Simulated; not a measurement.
# SiGa2P3Mn3, a composed functional +U: a self-consistent calculation at fixed positions

Program: an electronic-structure code (development build), plane waves with its own PAW datasets. The cell is a known structure type with other elements put in, then strained and with its atoms displaced. It was generated, and needn't be a real material.

## Input

Lengths are in Å, energies in eV and positions fractional. Keys for the starting density, mixing and convergence are left out.

```yaml
crystal:
  lattice:
    - [3.620055, 5.897525, -0.077573]
    - [-3.290461, 5.707234, -0.070004]
    - [-0.004615, -0.051953, 3.968186]
  atoms:
    - { symbol: Si, position: [0.993909, 0.995954, 0.492938] }
    - { symbol: Ga, position: [0.335034, 0.328127, 0.999059] }
    - { symbol: Ga, position: [0.665303, 0.670307, 0.003143] }
    - { symbol: P, position: [0.566116, 0.438041, 0.496902] }
    - { symbol: P, position: [0.433618, 0.995887, 0.502299] }
    - { symbol: P, position: [0.002192, 0.560975, 0.480088] }
    - { symbol: Mn, position: [0.270067, 0.742948, 0.001503] }
    - { symbol: Mn, position: [0.736108, 0.002438, 0.996342] }
    - { symbol: Mn, position: [0.002762, 0.259126, 0.001212] }
kpoints:
  mp_grid: { grid: [3, 3, 5], shift: [0.0, 0.0, 0.5] }
magnetization:
  spin_polarized: false
scf:
  occupations: { method: gaussian, width: 0.0168 }
  lower_state_search: "off"
hamiltonian:
  pseudopotentials: { kind: paw }
  xc: { exchange: { slater: 0.19, pbe: 0.81 }, correlation: lda }
  hubbard:
    projectors: all-electron-ortho-atomic
    sites: [{ species: Mn, l: d, u_eff: 1.9 }]
basis:
  ecutwfc: 420
```

## Result

- Free energy: -22237.2292 eV per cell, -2470.8032 eV per atom (its zero depends on the PAW datasets)
- Energy extrapolated to zero smearing: -22237.2287 eV per cell
- Valence electrons: 90
- k-points at the start of the run: 23
- Spin: not polarised

Electrons near each atom are the smooth valence density's integral over a sphere (radii in Å: Si 1.40, Ga 1.40, P 1.39, Mn 1.40). The spheres may overlap, only waves up to 11 Å⁻¹ are summed, and the values aren't ionic charges.

| Atom | Electrons |
|---|---|
| Si 1 | 3.17 |
| Ga 2 | 12.04 |
| Ga 3 | 12.08 |
| P 4 | 4.14 |
| P 5 | 4.16 |
| P 6 | 4.14 |
| Mn 7 | 14.21 |
| Mn 8 | 14.25 |
| Mn 9 | 14.26 |

Eigenvalues of the Hubbard occupation matrices (for one spin):

- Mn 7 3d: 0.22 0.39 0.73 0.78 0.86
- Mn 8 3d: 0.23 0.42 0.71 0.76 0.86
- Mn 9 3d: 0.23 0.41 0.75 0.75 0.85

Long-wave Fourier components of the smooth valence density, as its integral over the cell times exp(-iG·r), in electrons:

| h k l | d, Å | Re | Im |
|---|---|---|---|
| 1 0 0 | 6.081 | -1.49 | -0.11 |
| 1 1 0 | 5.794 | -0.81 | -1.22 |
| 0 1 0 | 5.790 | 0.67 | -0.11 |
| 0 0 1 | 3.967 | 46.4 | -0.54 |
| 2 1 0 | 3.454 | 3.83 | -20.2 |
| 1 -1 0 | 3.451 | 5.65 | 21.0 |
| 1 0 -1 | 3.345 | -0.48 | 0.20 |
| 1 1 -1 | 3.313 | 0.34 | -0.94 |
| 1 0 1 | 3.301 | -0.69 | -0.51 |
| 1 2 0 | 3.293 | 6.93 | 20.5 |
| 0 1 -1 | 3.291 | 0.93 | -0.84 |
| 0 1 1 | 3.255 | 1.57 | 0.30 |
| 1 1 1 | 3.235 | -0.52 | -0.80 |
| 2 0 0 | 3.041 | -13.4 | 0.49 |

This state isn't known to be the ground state.
